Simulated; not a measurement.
# F2Eu2Ni2Se2, a composed functional: a self-consistent calculation at fixed positions

Program: an electronic-structure code (development build), plane waves with its own PAW datasets. The cell is a known structure type with other elements put in, at an estimated volume. It was generated, and needn't be a real material.

## Input

Lengths are in Å, energies in eV and positions fractional. Keys for the starting density, mixing and convergence are left out.

```yaml
crystal:
  lattice:
    - [4.00042844, 0.0, 0.0]
    - [0.0, 4.00042844, 0.0]
    - [0.0, 0.0, 8.69208257]
  atoms:
    - { symbol: F, position: [0.25, 0.75, 0.5] }
    - { symbol: F, position: [0.75, 0.25, 0.5] }
    - { symbol: Eu, position: [0.25, 0.25, 0.1635] }
    - { symbol: Eu, position: [0.75, 0.75, 0.8365] }
    - { symbol: Ni, position: [0.25, 0.75, 0.0] }
    - { symbol: Ni, position: [0.75, 0.25, 0.0] }
    - { symbol: Se, position: [0.25, 0.25, 0.6698] }
    - { symbol: Se, position: [0.75, 0.75, 0.3302] }
kpoints:
  mp_grid: { grid: [5, 5, 2], shift: [0.0, 0.0, 0.0] }
magnetization:
  spin_polarized: false
scf:
  occupations: { method: fermi_dirac }
  lower_state_search: standard
hamiltonian:
  pseudopotentials: { kind: paw }
  xc: { exchange: r2scan, correlation: pbesol }
basis:
  ecutwfc: 500
```

## Result

- Free energy: -41854.4336 eV per cell, -5231.8042 eV per atom (its zero depends on the PAW datasets)
- Energy extrapolated to zero smearing: -41854.3241 eV per cell
- Valence electrons: 116
- k-points at the start of the run: 26 (the crystal's symmetry wasn't imposed)
- Spin: not polarised

Electrons near each atom are the smooth valence density's integral over a sphere (radii in Å: F 0.96, Eu 1.40, Ni 1.38, Se 1.40). The spheres may overlap, only waves up to 11 Å⁻¹ are summed, and the values aren't ionic charges.

| Atom | Electrons |
|---|---|
| F 1 | 6.64 |
| F 2 | 6.64 |
| Eu 3 | 15.02 |
| Eu 4 | 15.02 |
| Ni 5 | 17.91 |
| Ni 6 | 17.91 |
| Se 7 | 14.69 |
| Se 8 | 14.69 |

Long-wave Fourier components of the smooth valence density, as its integral over the cell times exp(-iG·r), in electrons:

| h k l | d, Å | Re | Im |
|---|---|---|---|
| 0 0 1 | 8.692 | 22.5 | 0.00 |
| 0 0 2 | 4.346 | 18.3 | 0.00 |
| 0 1 1 | 3.634 | 2.24 | 0.00 |
| 0 1 -1 | 3.634 | -2.24 | 0.00 |
| 1 0 1 | 3.634 | 2.24 | 0.00 |
| 1 0 -1 | 3.634 | -2.24 | 0.00 |
| 0 1 2 | 2.943 | -34.7 | -0.01 |
| 0 1 -2 | 2.943 | 34.7 | -0.01 |
| 1 0 2 | 2.943 | -34.7 | 0.01 |
| 1 0 -2 | 2.943 | 34.7 | 0.01 |
| 0 0 3 | 2.897 | 18.7 | 0.00 |
| 1 1 0 | 2.829 | -1.52 | 0.00 |
| 1 -1 0 | 2.829 | 1.52 | 0.00 |
| 1 1 1 | 2.690 | 16.1 | 0.00 |

This state isn't known to be the ground state.
